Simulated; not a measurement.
# Yb4In2Ge4, a composed functional: a self-consistent calculation at fixed positions

Program: an electronic-structure code (development build), plane waves with its own PAW datasets. The cell is strained, with displaced atoms. It was generated, and needn't be a real material.

## Input

Lengths are in Å, energies in eV and positions fractional. Keys for the starting density, mixing and convergence are left out.

```yaml
crystal:
  lattice:
    - [7.484032, -0.036001, -0.147204]
    - [-0.036001, 7.1376, -0.022116]
    - [-0.087985, -0.013219, 4.209917]
  atoms:
    - { symbol: Yb, position: [0.174566, 0.663129, 0.497184] }
    - { symbol: Yb, position: [0.322879, 0.17749, 0.498083] }
    - { symbol: Yb, position: [0.825261, 0.334232, 0.499885] }
    - { symbol: Yb, position: [0.683788, 0.827917, 0.498036] }
    - { symbol: In, position: [0.998098, 0.995846, 0.997304] }
    - { symbol: In, position: [0.505087, 0.490296, 0.995472] }
    - { symbol: Ge, position: [0.371858, 0.880205, 0.004089] }
    - { symbol: Ge, position: [0.121601, 0.367364, 0.989709] }
    - { symbol: Ge, position: [0.621927, 0.1211, 0.018589] }
    - { symbol: Ge, position: [0.872752, 0.626955, 0.004722] }
kpoints:
  mp_grid: { grid: [3, 3, 4], shift: [0.0, 0.0, 0.0] }
magnetization:
  spin_polarized: false
scf:
  occupations: { method: fermi_dirac }
  lower_state_search: standard
hamiltonian:
  pseudopotentials: { kind: paw }
  xc: { exchange: r2scan, correlation: pbe }
basis:
  ecutwfc: 500
```

## Result

- Free energy: -83653.6720 eV per cell, -8365.3672 eV per atom (its zero depends on the PAW datasets)
- Energy extrapolated to zero smearing: -83653.4475 eV per cell
- Valence electrons: 178
- k-points at the start of the run: 19
- Spin: not polarised

Electrons near each atom are the smooth valence density's integral over a sphere (radii in Å: Yb 1.40, In 1.40, Ge 1.40). The spheres may overlap, only waves up to 11 Å⁻¹ are summed, and the values aren't ionic charges.

| Atom | Electrons |
|---|---|
| Yb 1 | 22.03 |
| Yb 2 | 22.05 |
| Yb 3 | 22.05 |
| Yb 4 | 22.03 |
| In 5 | 11.41 |
| In 6 | 11.41 |
| Ge 7 | 13.11 |
| Ge 8 | 13.13 |
| Ge 9 | 13.15 |
| Ge 10 | 13.15 |

Long-wave Fourier components of the smooth valence density, as its integral over the cell times exp(-iG·r), in electrons:

| h k l | d, Å | Re | Im |
|---|---|---|---|
| 1 0 0 | 7.479 | 1.53 | 0.89 |
| 0 1 0 | 7.137 | -1.41 | -1.33 |
| 1 -1 0 | 5.189 | -18.5 | -1.49 |
| 1 1 0 | 5.138 | -23.2 | 1.58 |
| 0 0 1 | 4.207 | -12.7 | -1.62 |
| 2 0 0 | 3.740 | -27.1 | 0.64 |
| 1 0 -1 | 3.732 | -2.23 | -1.34 |
| 0 1 -1 | 3.635 | 2.60 | 1.36 |
| 0 1 1 | 3.614 | 3.28 | -1.61 |
| 1 0 1 | 3.605 | 0.01 | 1.29 |
| 0 2 0 | 3.569 | -21.0 | 1.90 |
| 2 -1 0 | 3.326 | -18.5 | 2.84 |
| 1 1 -1 | 3.308 | 10.3 | -2.07 |
| 1 -1 -1 | 3.306 | 10.7 | -3.47 |

This state isn't known to be the ground state.
